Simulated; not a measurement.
# Ni2Na2F5Cl, a composed functional: a self-consistent calculation at fixed positions

Program: an electronic-structure code (development build), plane waves with its own PAW datasets. The cell is a crystal's, with a point defect. It was generated, and needn't be a real material.

## Input

Lengths are in Å, energies in eV and positions fractional. Keys for the starting density, mixing and convergence are left out.

```yaml
crystal:
  lattice:
    - [3.150296, -0.065818, 0.025466]
    - [1.684361, -5.16422, -0.074623]
    - [-0.062155, -0.128492, -7.578021]
  atoms:
    - { symbol: Ni, position: [0.050427, 0.95205, 0.018297] }
    - { symbol: Ni, position: [0.00696, 0.958791, 0.48136] }
    - { symbol: Na, position: [0.32111, 0.511073, 0.751826] }
    - { symbol: Na, position: [0.749479, 0.461357, 0.247887] }
    - { symbol: F, position: [0.904869, 0.186656, 0.750598] }
    - { symbol: F, position: [0.125347, 0.837548, 0.255916] }
    - { symbol: F, position: [0.703298, 0.757197, 0.976406] }
    - { symbol: F, position: [0.323474, 0.284492, 0.445867] }
    - { symbol: F, position: [0.217554, 0.274474, 0.040558] }
    - { symbol: Cl, position: [0.600058, 0.739557, 0.561524] }
kpoints:
  mp_grid: { grid: [6, 4, 3], shift: [0.0, 0.5, 0.5] }
magnetization:
  spin_polarized: false
scf:
  occupations: { method: fermi_dirac }
  lower_state_search: "off"
hamiltonian:
  pseudopotentials: { kind: paw }
  xc:
    exchange: { pbe: { weight: 1.0, kappa: 0.651, mu: 0.1582 } }
    correlation: pbe
basis:
  ecutwfc: 420
```

## Result

- Free energy: -19659.0336 eV per cell, -1965.9034 eV per atom (its zero depends on the PAW datasets)
- Energy extrapolated to zero smearing: -19658.9248 eV per cell
- Valence electrons: 96
- k-points at the start of the run: 36
- Spin: not polarised

Electrons near each atom are the smooth valence density's integral over a sphere (radii in Å: Ni 1.38, Na 1.40, F 0.96, Cl 1.28). The spheres may overlap, only waves up to 11 Å⁻¹ are summed, and the values aren't ionic charges.

| Atom | Electrons |
|---|---|
| Ni 1 | 17.97 |
| Ni 2 | 18.25 |
| Na 3 | 8.62 |
| Na 4 | 8.41 |
| F 5 | 6.63 |
| F 6 | 6.74 |
| F 7 | 6.73 |
| F 8 | 6.65 |
| F 9 | 6.67 |
| Cl 10 | 6.68 |

Long-wave Fourier components of the smooth valence density, as its integral over the cell times exp(-iG·r), in electrons:

| h k l | d, Å | Re | Im |
|---|---|---|---|
| 0 0 1 | 7.574 | 1.00 | -4.45 |
| 0 1 0 | 5.126 | 18.7 | 6.02 |
| 0 1 1 | 4.315 | 3.83 | -2.10 |
| 0 1 -1 | 4.179 | -2.98 | 5.40 |
| 0 0 2 | 3.787 | 21.2 | -0.05 |
| 0 1 2 | 3.097 | 33.5 | 8.07 |
| 1 1 0 | 3.046 | 24.6 | -0.92 |
| 0 1 -2 | 2.997 | 30.4 | 7.53 |
| 1 0 0 | 2.974 | 25.8 | -7.94 |
| 1 1 -1 | 2.832 | 0.73 | -4.54 |
| 1 1 1 | 2.819 | -9.83 | -5.92 |
| 1 0 -1 | 2.793 | 2.58 | 5.20 |
| 1 0 1 | 2.744 | 4.04 | -6.18 |
| 0 2 0 | 2.563 | 9.97 | 20.0 |

This state isn't known to be the ground state.
